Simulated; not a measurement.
# Ba2Y2Ag2Te6, LDA with spin-orbit coupling: a self-consistent calculation at fixed positions

Program: an electronic-structure code (development build), plane waves with its own PAW datasets. The cell is strained, with displaced atoms. It was generated, and needn't be a real material.

## Input

Lengths are in Å, energies in eV and positions fractional. Keys for the starting density, mixing and convergence are left out.

```yaml
crystal:
  lattice:
    - [4.472685, 0.040056, 0.009766]
    - [2.169888, -7.530078, -0.247079]
    - [-0.024727, -0.384523, -11.338829]
  atoms:
    - { symbol: Ba, position: [0.763972, 0.474367, 0.754797] }
    - { symbol: Ba, position: [0.225148, 0.489277, 0.249518] }
    - { symbol: "Y", position: [0.018942, 0.007524, 0.985736] }
    - { symbol: "Y", position: [0.9886, 0.005233, 0.520354] }
    - { symbol: Ag, position: [0.491644, 0.043161, 0.756192] }
    - { symbol: Ag, position: [0.482562, 0.917154, 0.261072] }
    - { symbol: Te, position: [0.336634, 0.272284, 0.951481] }
    - { symbol: Te, position: [0.697088, 0.706931, 0.43254] }
    - { symbol: Te, position: [0.683806, 0.723846, 0.019212] }
    - { symbol: Te, position: [0.383641, 0.283542, 0.540452] }
    - { symbol: Te, position: [0.054048, 0.861306, 0.723654] }
    - { symbol: Te, position: [0.919097, 0.184666, 0.27028] }
kpoints:
  mp_grid: { grid: [4, 3, 2], shift: [0.5, 0.0, 0.5] }
magnetization:
  noncollinear: true
  spin_orbit: true
scf:
  occupations: { method: fermi_dirac, width: 0.035 }
hamiltonian:
  pseudopotentials: { kind: paw_fr }
  xc: lda
basis:
  ecutwfc: 420
```

## Result

- Free energy: -74972.9170 eV per cell, -6247.7431 eV per atom (its zero depends on the PAW datasets)
- Energy extrapolated to zero smearing: -74972.9170 eV per cell
- Valence electrons: 176
- k-points at the start of the run: 12
- Spin: spinor wavefunctions, with every site's spin moment under 0.01 μB

Electrons near each atom are the smooth valence density's integral over a sphere (radii in Å: Ba 1.40, Y 1.40, Ag 1.40, Te 1.40). The spheres may overlap, only waves up to 11 Å⁻¹ are summed, and the values aren't ionic charges.

| Atom | Electrons |
|---|---|
| Ba 1 | 7.32 |
| Ba 2 | 7.38 |
| Y 3 | 8.79 |
| Y 4 | 9.01 |
| Ag 5 | 18.15 |
| Ag 6 | 18.09 |
| Te 7 | 14.24 |
| Te 8 | 14.25 |
| Te 9 | 14.17 |
| Te 10 | 14.19 |
| Te 11 | 14.45 |
| Te 12 | 14.24 |

Long-wave Fourier components of the smooth valence density, as its integral over the cell times exp(-iG·r), in electrons:

| h k l | d, Å | Re | Im |
|---|---|---|---|
| 0 0 1 | 11.320 | -3.72 | 2.37 |
| 0 1 0 | 7.536 | 38.9 | -1.01 |
| 0 1 1 | 6.477 | 4.70 | 8.00 |
| 0 1 -1 | 6.088 | -6.09 | -7.05 |
| 0 0 2 | 5.660 | -11.4 | 10.5 |
| 0 1 2 | 4.679 | -22.2 | -2.46 |
| 0 1 -2 | 4.386 | -22.8 | -0.62 |
| 1 0 0 | 4.308 | -17.0 | 3.19 |
| 1 1 0 | 4.267 | -29.3 | -3.27 |
| 1 0 -1 | 4.057 | -10.5 | -2.49 |
| 1 1 1 | 4.014 | -29.5 | -1.84 |
| 1 0 1 | 3.997 | 7.91 | -2.70 |
| 1 1 -1 | 3.972 | 16.2 | -6.12 |
| 0 0 3 | 3.773 | 16.6 | 6.74 |

This state isn't known to be the ground state.
